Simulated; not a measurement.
# BaVF2O6, a composed functional: a self-consistent calculation at fixed positions

Program: an electronic-structure code (development build), plane waves with its own PAW datasets. The cell is a known structure type with other elements put in, at an estimated volume. It was generated, and needn't be a real material.

## Input

Lengths are in Å, energies in eV and positions fractional. Keys for the starting density, mixing and convergence are left out.

```yaml
crystal:
  lattice:
    - [5.05500095, 0.0, 0.0]
    - [-2.52749998, 4.3777597, 0.0]
    - [0.0, -2.91850316, 5.62673293]
  atoms:
    - { symbol: Ba, position: [0.0, 0.0, 0.0] }
    - { symbol: V, position: [0.5, 0.0, 0.5] }
    - { symbol: F, position: [0.2392, 0.4784, 0.7176] }
    - { symbol: F, position: [0.7608, 0.5216, 0.2824] }
    - { symbol: O, position: [0.4056, 0.3542, 0.7248] }
    - { symbol: O, position: [0.3706, 0.7762, 0.7248] }
    - { symbol: O, position: [0.9486, 0.3192, 0.7248] }
    - { symbol: O, position: [0.6294, 0.6808, 0.2752] }
    - { symbol: O, position: [0.0514, 0.6458, 0.2752] }
    - { symbol: O, position: [0.5944, 0.2238, 0.2752] }
kpoints:
  mp_grid: { grid: [4, 5, 3], shift: [0.0, 0.0, 0.0] }
magnetization:
  spin_polarized: false
scf:
  occupations: { method: fermi_dirac }
  lower_state_search: "off"
hamiltonian:
  pseudopotentials: { kind: paw }
  xc:
    exchange: { pbe: { weight: 1.0, kappa: 1.232, mu: 0.1418 } }
    correlation: pbesol
basis:
  ecutwfc: 420
```

## Result

- Free energy: -13727.7384 eV per cell, -1372.7738 eV per atom (its zero depends on the PAW datasets)
- Energy extrapolated to zero smearing: -13727.6438 eV per cell
- Valence electrons: 73
- k-points at the start of the run: 31
- Spin: not polarised

Electrons near each atom are the smooth valence density's integral over a sphere (radii in Å: Ba 1.40, V 1.40, F 0.96, O 0.95). The spheres may overlap, only waves up to 11 Å⁻¹ are summed, and the values aren't ionic charges.

| Atom | Electrons |
|---|---|
| Ba 1 | 7.32 |
| V 2 | 12.43 |
| F 3 | 7.79 |
| F 4 | 7.79 |
| O 5 | 6.01 |
| O 6 | 6.01 |
| O 7 | 6.01 |
| O 8 | 6.01 |
| O 9 | 6.01 |
| O 10 | 6.01 |

Long-wave Fourier components of the smooth valence density, as its integral over the cell times exp(-iG·r), in electrons:

| h k l | d, Å | Re | Im |
|---|---|---|---|
| 0 0 1 | 5.627 | -11.8 | 0.00 |
| 0 1 -1 | 4.238 | -9.72 | 0.00 |
| 1 0 0 | 4.238 | -9.72 | 0.00 |
| 1 -1 0 | 4.238 | -9.72 | 0.00 |
| 0 1 0 | 3.886 | -4.99 | 0.00 |
| 1 0 -1 | 3.886 | -4.99 | 0.00 |
| 1 -1 1 | 3.886 | -4.99 | 0.00 |
| 0 1 -2 | 3.038 | 30.7 | 0.00 |
| 1 0 1 | 3.038 | 30.7 | 0.00 |
| 1 -1 -1 | 3.038 | 30.7 | 0.00 |
| 0 0 2 | 2.813 | -21.9 | 0.00 |
| 0 1 1 | 2.673 | 5.04 | 0.00 |
| 1 0 -2 | 2.673 | 5.05 | 0.00 |
| 1 -1 2 | 2.673 | 5.05 | 0.00 |

This state isn't known to be the ground state.
